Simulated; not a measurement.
# Al4F6Ca2Sb2Cu2, r2SCAN: a self-consistent calculation at fixed positions

Program: an electronic-structure code (development build), plane waves with its own PAW datasets. The cell is a stack of two films. It was generated, and needn't be a real material.

## Input

Lengths are in Å, energies in eV and positions fractional. Keys for the starting density, mixing and convergence are left out.

```yaml
crystal:
  lattice:
    - [4.762865, 0.007003, -0.000624]
    - [-2.387496, -4.150037, 0.008583]
    - [-0.001688, -0.025857, 12.898624]
  atoms:
    - { symbol: Al, position: [0.300542, 0.870882, 0.352185] }
    - { symbol: Al, position: [0.260687, 0.857361, 0.12882] }
    - { symbol: Al, position: [0.936153, 0.192791, 0.303983] }
    - { symbol: Al, position: [0.600623, 0.519949, 0.169743] }
    - { symbol: F, position: [0.316167, 0.16613, 0.231834] }
    - { symbol: F, position: [0.570651, 0.87116, 0.242015] }
    - { symbol: F, position: [0.967122, 0.543797, 0.234428] }
    - { symbol: F, position: [0.621386, 0.240727, 0.043913] }
    - { symbol: F, position: [0.300514, 0.527507, 0.030649] }
    - { symbol: F, position: [0.940235, 0.839403, 0.038629] }
    - { symbol: Ca, position: [0.022502, 0.626103, 0.924324] }
    - { symbol: Ca, position: [0.040177, 0.627599, 0.650117] }
    - { symbol: Sb, position: [0.727897, 0.977396, 0.777973] }
    - { symbol: Sb, position: [0.376547, 0.332485, 0.511814] }
    - { symbol: Cu, position: [0.693194, 0.984588, 0.51073] }
    - { symbol: Cu, position: [0.368509, 0.314481, 0.785623] }
kpoints:
  mp_grid: { grid: [5, 4, 2], shift: [0.0, 0.5, 0.0] }
magnetization:
  spin_polarized: false
scf:
  occupations: { method: methfessel_paxton, width: 0.1803 }
  lower_state_search: "off"
hamiltonian:
  pseudopotentials: { kind: paw }
  xc: r2scan
basis:
  ecutwfc: 500
```

## Result

- Free energy: -36925.1394 eV per cell, -2307.8212 eV per atom (its zero depends on the PAW datasets)
- Energy extrapolated to zero smearing: -36925.1360 eV per cell
- Valence electrons: 142
- k-points at the start of the run: 20
- Spin: not polarised

Electrons near each atom are the smooth valence density's integral over a sphere (radii in Å: Al 1.40, F 0.96, Ca 1.40, Sb 1.40, Cu 1.40). The spheres may overlap, only waves up to 11 Å⁻¹ are summed, and the values aren't ionic charges.

| Atom | Electrons |
|---|---|
| Al 1 | 2.41 |
| Al 2 | 2.90 |
| Al 3 | 2.81 |
| Al 4 | 3.14 |
| F 5 | 6.91 |
| F 6 | 6.91 |
| F 7 | 6.88 |
| F 8 | 6.73 |
| F 9 | 6.75 |
| F 10 | 6.82 |
| Ca 11 | 8.79 |
| Ca 12 | 8.42 |
| Sb 13 | 13.22 |
| Sb 14 | 13.13 |
| Cu 15 | 18.41 |
| Cu 16 | 18.36 |

Long-wave Fourier components of the smooth valence density, as its integral over the cell times exp(-iG·r), in electrons:

| h k l | d, Å | Re | Im |
|---|---|---|---|
| 0 0 1 | 12.899 | -1.07 | 12.5 |
| 0 0 2 | 6.449 | -0.21 | -5.93 |
| 0 0 3 | 4.300 | -25.7 | -3.06 |
| 0 1 0 | 4.146 | 5.34 | -9.80 |
| 1 -1 0 | 4.135 | 7.12 | 6.69 |
| 1 0 0 | 4.125 | -15.4 | 1.82 |
| 0 1 1 | 3.952 | -6.35 | 4.21 |
| 0 1 -1 | 3.943 | -23.3 | 9.19 |
| 1 -1 -1 | 3.941 | 1.84 | -28.5 |
| 1 -1 1 | 3.935 | -6.91 | -3.87 |
| 1 0 1 | 3.931 | 12.2 | -10.5 |
| 1 0 -1 | 3.927 | 10.8 | -5.42 |
| 0 1 2 | 3.494 | 6.88 | 6.91 |
| 1 -1 -2 | 3.485 | -1.30 | 0.78 |

This state isn't known to be the ground state.
